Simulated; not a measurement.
# Pd3As, LDA +U: a self-consistent calculation at fixed positions

Program: an electronic-structure code (development build), plane waves with its own PAW datasets. The cell is a known structure type with other elements put in, at an estimated volume. It was generated, and needn't be a real material.

## Input

Lengths are in Å, energies in eV and positions fractional. Keys for the starting density, mixing and convergence are left out.

```yaml
crystal:
  lattice:
    - [4.068167, 0.0, 0.0]
    - [0.0, 4.068167, 0.0]
    - [0.0, 0.0, 4.068167]
  atoms:
    - { symbol: Pd, position: [0.0, 0.5, 0.5] }
    - { symbol: Pd, position: [0.5, 0.0, 0.5] }
    - { symbol: Pd, position: [0.5, 0.5, 0.0] }
    - { symbol: As, position: [0.0, 0.0, 0.0] }
kpoints:
  mp_grid: { grid: [5, 5, 5], shift: [0.0, 0.0, 0.0] }
magnetization:
  spin_polarized: false
scf:
  occupations: { method: fermi_dirac }
  lower_state_search: "off"
hamiltonian:
  pseudopotentials: { kind: paw }
  xc: lda
  hubbard:
    projectors: all-electron-ortho-atomic
    sites: [{ species: Pd, l: d, u_eff: 1.27 }]
basis:
  ecutwfc: 420
```

## Result

- Free energy: -25306.4500 eV per cell, -6326.6125 eV per atom (its zero depends on the PAW datasets)
- Energy extrapolated to zero smearing: -25306.3964 eV per cell
- Valence electrons: 69
- k-points at the start of the run: 10
- Spin: not polarised

Electrons near each atom are the smooth valence density's integral over a sphere (radii in Å: Pd 1.40, As 1.40). The spheres may overlap, only waves up to 11 Å⁻¹ are summed, and the values aren't ionic charges.

| Atom | Electrons |
|---|---|
| Pd 1 | 17.22 |
| Pd 2 | 17.22 |
| Pd 3 | 17.22 |
| As 4 | 13.78 |

Eigenvalues of the Hubbard occupation matrices (for one spin):

- Pd 1 4d: 0.90 0.95 0.95 0.96 0.96
- Pd 2 4d: 0.90 0.95 0.95 0.96 0.96
- Pd 3 4d: 0.90 0.95 0.95 0.96 0.96

Long-wave Fourier components of the smooth valence density, as the integral over the cell of the density times exp(-iG·r), in electrons:

| h k l | d, Å | Re | Im |
|---|---|---|---|
| 0 0 1 | 4.068 | -2.39 | 0.00 |
| 0 1 0 | 4.068 | -2.39 | 0.00 |
| 1 0 0 | 4.068 | -2.39 | 0.00 |
| 0 1 1 | 2.877 | -1.57 | 0.00 |
| 0 1 -1 | 2.877 | -1.57 | 0.00 |
| 1 0 1 | 2.877 | -1.57 | 0.00 |
| 1 0 -1 | 2.877 | -1.57 | 0.00 |
| 1 1 0 | 2.877 | -1.57 | 0.00 |
| 1 -1 0 | 2.877 | -1.57 | 0.00 |
| 1 1 1 | 2.349 | 35.8 | 0.00 |
| 1 1 -1 | 2.349 | 35.8 | 0.00 |
| 1 -1 1 | 2.349 | 35.8 | 0.00 |
| 1 -1 -1 | 2.349 | 35.8 | 0.00 |
| 0 0 2 | 2.034 | 30.0 | 0.00 |

This state isn't known to be the ground state.
